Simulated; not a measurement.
# PrMn2O8K3, LDA +U: a self-consistent calculation at fixed positions

Program: an electronic-structure code (development build), plane waves with its own PAW datasets. The cell is a known structure type with other elements put in, at an estimated volume. It was generated, and needn't be a real material.

## Input

Lengths are in Å, energies in eV and positions fractional. Keys for the starting density, mixing and convergence are left out.

```yaml
crystal:
  lattice:
    - [5.974863, 0.0, 0.0]
    - [-2.987432, 5.174385, 0.0]
    - [0.0, 0.0, 7.737179]
  atoms:
    - { symbol: Pr, position: [0.0, 0.0, 0.5], spin: 2.0 }
    - { symbol: Mn, position: [0.6667, 0.3333, 0.7474], spin: 4.5 }
    - { symbol: Mn, position: [0.3333, 0.6667, 0.2526], spin: 4.5 }
    - { symbol: O, position: [0.6667, 0.3333, 0.9595] }
    - { symbol: O, position: [0.3333, 0.6667, 0.0405] }
    - { symbol: K, position: [0.6667, 0.3333, 0.2961] }
    - { symbol: K, position: [0.3333, 0.6667, 0.7039] }
    - { symbol: K, position: [0.0, 0.0, 0.0] }
    - { symbol: O, position: [0.3499, 0.175, 0.6693] }
    - { symbol: O, position: [0.825, 0.1749, 0.6693] }
    - { symbol: O, position: [0.8251, 0.6501, 0.6693] }
    - { symbol: O, position: [0.175, 0.3499, 0.3307] }
    - { symbol: O, position: [0.1749, 0.825, 0.3307] }
    - { symbol: O, position: [0.6501, 0.8251, 0.3307] }
kpoints:
  mp_grid: { grid: [4, 4, 3], shift: [0.0, 0.0, 0.0] }
magnetization:
  spin_polarized: true
scf:
  occupations: { method: fermi_dirac }
hamiltonian:
  pseudopotentials: { kind: paw }
  xc: lda
  hubbard:
    sites:
      - { species: Mn, l: d, u_eff: 2.31 }
      - { species: Pr, l: f, u_eff: 5.13 }
    projectors: all-electron-ortho-atomic
basis:
  ecutwfc: 420
```

## Result

- Free energy: -23367.0850 eV per cell, -1669.0775 eV per atom (its zero depends on the PAW datasets)
- Energy extrapolated to zero smearing: -23367.0836 eV per cell
- Valence electrons: 118
- k-points at the start of the run: 26 (the crystal's symmetry wasn't imposed)
- Spin: collinear
- Total spin moment of the cell: about 6.0 μB

Electrons near each atom are the smooth valence density's integral over a sphere (radii in Å: Pr 1.40, Mn 1.40, O 0.95, K 1.40). The spheres may overlap, only waves up to 11 Å⁻¹ are summed, and the values aren't ionic charges. The spin moments are the program's own, from other spheres that don't overlap.

| Atom | Electrons | Spin moment, μB |
|---|---|---|
| Pr 1 | 10.70 | 1.80 |
| Mn 2 | 16.89 | 1.49 |
| Mn 3 | 16.89 | 1.49 |
| O 4 | 5.62 | 0.02 |
| O 5 | 5.62 | 0.02 |
| K 6 | 7.83 | 0.00 |
| K 7 | 7.83 | 0.00 |
| K 8 | 7.77 | 0.00 |
| O 9 | 5.67 | 0.02 |
| O 10 | 5.67 | 0.02 |
| O 11 | 5.67 | 0.02 |
| O 12 | 5.67 | 0.02 |
| O 13 | 5.67 | 0.02 |
| O 14 | 5.67 | 0.02 |

Long-wave Fourier components of the smooth valence density, as its integral over the cell times exp(-iG·r), in electrons:

| h k l | d, Å | Re | Im |
|---|---|---|---|
| 0 0 1 | 7.737 | -13.9 | 0.00 |
| 0 1 0 | 5.174 | -5.42 | 0.00 |
| 1 -1 0 | 5.174 | -5.45 | 0.00 |
| 1 0 0 | 5.174 | -5.41 | 0.00 |
| 0 1 1 | 4.301 | 14.9 | 0.00 |
| 0 1 -1 | 4.301 | -27.9 | 0.00 |
| 1 -1 1 | 4.301 | 14.9 | 0.00 |
| 1 -1 -1 | 4.301 | -27.9 | 0.00 |
| 1 0 1 | 4.301 | -27.9 | 0.00 |
| 1 0 -1 | 4.301 | 14.9 | 0.00 |
| 0 0 2 | 3.869 | -27.0 | 0.00 |
| 0 1 2 | 3.098 | 20.8 | 0.00 |
| 0 1 -2 | 3.098 | 19.5 | 0.00 |
| 1 -1 2 | 3.098 | 20.8 | 0.00 |

This state isn't known to be the ground state. An open f shell has many self-consistent states, and a run often ends in a higher one.
